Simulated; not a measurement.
# Na2Si2Ir2, a composed functional: a self-consistent calculation at fixed positions

Program: an electronic-structure code (development build), plane waves with its own PAW datasets. The cell is a known structure type with other elements put in, at an estimated volume. It was generated, and needn't be a real material.

## Input

Lengths are in Å, energies in eV and positions fractional. Keys for the starting density, mixing and convergence are left out.

```yaml
crystal:
  lattice:
    - [4.137579, 0.0, 0.0]
    - [0.0, 4.137579, 0.0]
    - [0.0, 0.0, 7.379876]
  atoms:
    - { symbol: Na, position: [0.25, 0.25, 0.618] }
    - { symbol: Na, position: [0.75, 0.75, 0.382] }
    - { symbol: Si, position: [0.25, 0.25, 0.217] }
    - { symbol: Si, position: [0.75, 0.75, 0.783] }
    - { symbol: Ir, position: [0.75, 0.25, 0.0] }
    - { symbol: Ir, position: [0.25, 0.75, 0.0] }
kpoints:
  mp_grid: { grid: [4, 4, 3], shift: [0.0, 0.0, 0.0] }
magnetization:
  spin_polarized: false
scf:
  occupations: { method: fermi_dirac, width: 0.0696 }
  lower_state_search: "off"
hamiltonian:
  pseudopotentials: { kind: paw }
  xc: { exchange: { pbe: 0.61, rpbe: 0.39 }, correlation: pbe }
basis:
  ecutwfc: 420
```

## Result

- Free energy: -28131.3293 eV per cell, -4688.5549 eV per atom (its zero depends on the PAW datasets)
- Energy extrapolated to zero smearing: -28131.3181 eV per cell
- Valence electrons: 60
- k-points at the start of the run: 12
- Spin: not polarised

Electrons near each atom are the smooth valence density's integral over a sphere (radii in Å: Na 1.40, Si 1.40, Ir 1.40). The spheres may overlap, only waves up to 11 Å⁻¹ are summed, and the values aren't ionic charges.

| Atom | Electrons |
|---|---|
| Na 1 | 8.27 |
| Na 2 | 8.27 |
| Si 3 | 3.25 |
| Si 4 | 3.25 |
| Ir 5 | 15.80 |
| Ir 6 | 15.80 |

Long-wave Fourier components of the smooth valence density, as its integral over the cell times exp(-iG·r), in electrons:

| h k l | d, Å | Re | Im |
|---|---|---|---|
| 0 0 1 | 7.380 | 20.1 | 0.00 |
| 0 0 2 | 3.690 | 21.6 | 0.00 |
| 0 1 1 | 3.609 | 6.43 | 0.00 |
| 0 1 -1 | 3.609 | -6.43 | 0.00 |
| 1 0 1 | 3.609 | 6.43 | 0.00 |
| 1 0 -1 | 3.609 | -6.43 | 0.00 |
| 1 1 0 | 2.926 | 4.14 | 0.00 |
| 1 -1 0 | 2.926 | -4.14 | 0.00 |
| 0 1 2 | 2.754 | -13.3 | 0.00 |
| 0 1 -2 | 2.754 | 13.3 | 0.00 |
| 1 0 2 | 2.754 | -13.3 | 0.00 |
| 1 0 -2 | 2.754 | 13.3 | 0.00 |
| 1 1 1 | 2.720 | 27.0 | 0.00 |
| 1 1 -1 | 2.720 | 27.0 | 0.00 |

This state isn't known to be the ground state.
